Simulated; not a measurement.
# Tl2Ba3BrClO5, r2SCAN: a self-consistent calculation at fixed positions

Program: an electronic-structure code (development build), plane waves with its own PAW datasets. The cell is a crystal's, with a point defect. It was generated, and needn't be a real material.

## Input

Lengths are in Å, energies in eV and positions fractional. Keys for the starting density, mixing and convergence are left out.

```yaml
crystal:
  lattice:
    - [-0.037572, 4.569566, 0.002129]
    - [4.507687, -0.037572, -0.02904]
    - [2.319734, 2.259788, -12.719219]
  atoms:
    - { symbol: Tl, position: [0.582185, 0.589754, 0.83419] }
    - { symbol: Tl, position: [0.41044, 0.400858, 0.164764] }
    - { symbol: Ba, position: [0.006853, 0.005541, 0.998823] }
    - { symbol: Ba, position: [0.158283, 0.166348, 0.673956] }
    - { symbol: Ba, position: [0.837755, 0.834701, 0.330179] }
    - { symbol: Br, position: [0.725321, 0.713691, 0.579485] }
    - { symbol: Cl, position: [0.295016, 0.287847, 0.420155] }
    - { symbol: O, position: [0.49676, 0.50227, 0.001662] }
    - { symbol: O, position: [0.589399, 0.080964, 0.821989] }
    - { symbol: O, position: [0.08366, 0.596128, 0.817371] }
    - { symbol: O, position: [0.407517, 0.908702, 0.182721] }
    - { symbol: O, position: [0.908432, 0.405363, 0.18497] }
kpoints:
  mp_grid: { grid: [4, 4, 2], shift: [0.0, 0.0, 0.5] }
magnetization:
  spin_polarized: false
scf:
  occupations: { method: fermi_dirac }
  lower_state_search: "off"
hamiltonian:
  pseudopotentials: { kind: paw }
  xc: r2scan
basis:
  ecutwfc: 500
```

## Result

- Free energy: -47540.3157 eV per cell, -3961.6930 eV per atom (its zero depends on the PAW datasets)
- Energy extrapolated to zero smearing: -47540.3070 eV per cell
- Valence electrons: 100
- k-points at the start of the run: 16
- Spin: not polarised

Electrons near each atom are the smooth valence density's integral over a sphere (radii in Å: Tl 1.40, Ba 1.40, Br 1.40, Cl 1.28, O 0.95). The spheres may overlap, only waves up to 11 Å⁻¹ are summed, and the values aren't ionic charges.

| Atom | Electrons |
|---|---|
| Tl 1 | 11.31 |
| Tl 2 | 11.33 |
| Ba 3 | 7.26 |
| Ba 4 | 7.32 |
| Ba 5 | 7.31 |
| Br 6 | 6.16 |
| Cl 7 | 6.23 |
| O 8 | 5.66 |
| O 9 | 5.57 |
| O 10 | 5.56 |
| O 11 | 5.57 |
| O 12 | 5.56 |

Long-wave Fourier components of the smooth valence density, as its integral over the cell times exp(-iG·r), in electrons:

| h k l | d, Å | Re | Im |
|---|---|---|---|
| 0 0 1 | 12.705 | 17.2 | -0.01 |
| 0 0 2 | 6.353 | -14.5 | 0.71 |
| 1 0 0 | 4.498 | -11.6 | -0.81 |
| 1 0 1 | 4.496 | -13.4 | 0.11 |
| 0 1 1 | 4.448 | -13.3 | 0.04 |
| 0 1 0 | 4.428 | -11.3 | -0.68 |
| 0 0 3 | 4.235 | -17.6 | -0.44 |
| 1 0 -1 | 4.023 | -4.28 | -0.71 |
| 1 0 2 | 4.020 | -5.28 | -0.84 |
| 0 1 2 | 4.000 | -5.71 | -0.09 |
| 0 1 -1 | 3.957 | -2.40 | 0.05 |
| 1 0 -2 | 3.399 | 8.67 | 0.18 |
| 1 0 3 | 3.396 | 8.41 | 0.58 |
| 0 1 3 | 3.394 | 7.95 | 0.58 |

This state isn't known to be the ground state.
